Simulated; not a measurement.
# SeO4Zn, PBE: a self-consistent calculation at fixed positions

Program: an electronic-structure code (development build), plane waves with its own PAW datasets. The cell is a known structure type with other elements put in, then strained and with its atoms displaced. It was generated, and needn't be a real material.

## Input

Lengths are in Å, energies in eV and positions fractional. Keys for the starting density, mixing and convergence are left out.

```yaml
crystal:
  lattice:
    - [-0.048887, 3.620133, 3.615358]
    - [3.58283, -0.011356, 3.577826]
    - [3.604332, 3.604103, -0.032857]
  atoms:
    - { symbol: Se, position: [0.005054, 0.007024, 0.986549] }
    - { symbol: O, position: [0.880757, 0.879755, 0.878579] }
    - { symbol: O, position: [0.886291, 0.868414, 0.370076] }
    - { symbol: O, position: [0.360825, 0.878265, 0.879542] }
    - { symbol: O, position: [0.893365, 0.357178, 0.86511] }
    - { symbol: Zn, position: [0.759508, 0.739506, 0.751541] }
kpoints:
  mp_grid: { grid: [4, 4, 4], shift: [0.0, 0.0, 0.0] }
magnetization:
  spin_polarized: false
scf:
  occupations: { method: fermi_dirac }
  lower_state_search: "off"
hamiltonian:
  pseudopotentials: { kind: paw }
  xc: pbe
basis:
  ecutwfc: 420
```

## Result

- Free energy: -11045.7779 eV per cell, -1840.9630 eV per atom (its zero depends on the PAW datasets)
- Energy extrapolated to zero smearing: -11045.7779 eV per cell
- Valence electrons: 52
- k-points at the start of the run: 36
- Spin: not polarised

Electrons near each atom are the smooth valence density's integral over a sphere (radii in Å: Se 1.40, O 0.95, Zn 1.40). The spheres may overlap, only waves up to 11 Å⁻¹ are summed, and the values aren't ionic charges.

| Atom | Electrons |
|---|---|
| Se 1 | 20.94 |
| O 2 | 6.30 |
| O 3 | 6.11 |
| O 4 | 6.21 |
| O 5 | 6.38 |
| Zn 6 | 15.48 |

Long-wave Fourier components of the smooth valence density, as its integral over the cell times exp(-iG·r), in electrons:

| h k l | d, Å | Re | Im |
|---|---|---|---|
| 1 0 0 | 4.215 | 21.6 | 15.5 |
| 0 0 1 | 4.190 | 19.9 | 18.0 |
| 0 1 0 | 4.157 | 19.6 | 16.1 |
| 1 1 1 | 4.140 | 20.4 | -16.2 |
| 1 0 1 | 3.618 | 3.17 | 1.21 |
| 0 1 1 | 3.617 | 4.26 | 0.03 |
| 1 1 0 | 3.612 | 3.27 | -0.91 |
| 1 0 -1 | 2.581 | 17.1 | -2.33 |
| 1 -1 0 | 2.568 | 17.1 | -0.85 |
| 2 1 1 | 2.558 | 17.1 | -1.23 |
| 0 1 -1 | 2.555 | 16.9 | -0.88 |
| 1 1 2 | 2.548 | 17.0 | 1.63 |
| 1 2 1 | 2.532 | 17.0 | 0.18 |
| 1 -1 -1 | 2.198 | 3.62 | -1.94 |

This state isn't known to be the ground state.
